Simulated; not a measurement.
# O6EuTa2, PBE: a self-consistent calculation at fixed positions

Program: an electronic-structure code (development build), plane waves with its own PAW datasets. The cell is strained, with displaced atoms. It was generated, and needn't be a real material.

## Input

Lengths are in Å, energies in eV and positions fractional. Keys for the starting density, mixing and convergence are left out.

```yaml
crystal:
  lattice:
    - [3.751486, -0.001449, -0.001048]
    - [-0.001449, 3.756479, -0.000607]
    - [-0.002108, -0.00122, 7.560699]
  atoms:
    - { symbol: O, position: [0.998896, 0.499598, 0.225181] }
    - { symbol: O, position: [0.005, 0.508563, 0.781588] }
    - { symbol: O, position: [0.497614, 0.499537, 0.503592] }
    - { symbol: O, position: [0.499634, 0.496243, 0.009174] }
    - { symbol: Eu, position: [0.999583, 0.994507, 0.004137] }
    - { symbol: O, position: [0.501067, 0.001312, 0.226338] }
    - { symbol: O, position: [0.509236, 0.998625, 0.775156] }
    - { symbol: Ta, position: [0.501267, 0.508211, 0.257423] }
    - { symbol: Ta, position: [0.509436, 0.503103, 0.740521] }
kpoints:
  mp_grid: { grid: [5, 5, 3], shift: [0.5, 0.5, 0.0] }
magnetization:
  spin_polarized: false
scf:
  occupations: { method: fermi_dirac }
  lower_state_search: "off"
hamiltonian:
  pseudopotentials: { kind: paw }
  xc: pbe
basis:
  ecutwfc: 420
```

## Result

- Free energy: -32038.7642 eV per cell, -3559.8627 eV per atom (its zero depends on the PAW datasets)
- Energy extrapolated to zero smearing: -32038.4474 eV per cell
- Valence electrons: 79
- k-points at the start of the run: 38
- Spin: not polarised

Electrons near each atom are the smooth valence density's integral over a sphere (radii in Å: O 0.95, Eu 1.40, Ta 1.40). The spheres may overlap, only waves up to 11 Å⁻¹ are summed, and the values aren't ionic charges.

| Atom | Electrons |
|---|---|
| O 1 | 5.95 |
| O 2 | 5.93 |
| O 3 | 5.96 |
| O 4 | 5.93 |
| Eu 5 | 14.89 |
| O 6 | 5.95 |
| O 7 | 5.93 |
| Ta 8 | 12.96 |
| Ta 9 | 12.85 |

Long-wave Fourier components of the smooth valence density, as its integral over the cell times exp(-iG·r), in electrons:

| h k l | d, Å | Re | Im |
|---|---|---|---|
| 0 0 1 | 7.561 | 17.8 | -0.66 |
| 0 0 2 | 3.780 | -13.5 | -1.15 |
| 0 1 0 | 3.756 | -14.6 | 1.10 |
| 1 0 0 | 3.752 | -14.6 | 0.69 |
| 0 1 -1 | 3.365 | 11.3 | 0.37 |
| 0 1 1 | 3.364 | 11.0 | 0.23 |
| 1 0 -1 | 3.361 | 12.0 | 0.20 |
| 1 0 1 | 3.360 | 11.2 | -0.02 |
| 0 1 -2 | 2.665 | 11.5 | -0.54 |
| 0 1 2 | 2.664 | 11.2 | -0.29 |
| 1 0 -2 | 2.664 | 11.6 | -1.24 |
| 1 0 2 | 2.662 | 11.6 | 0.05 |
| 1 -1 0 | 2.655 | 11.5 | -0.13 |
| 1 1 0 | 2.653 | 11.4 | 0.30 |

This state isn't known to be the ground state.
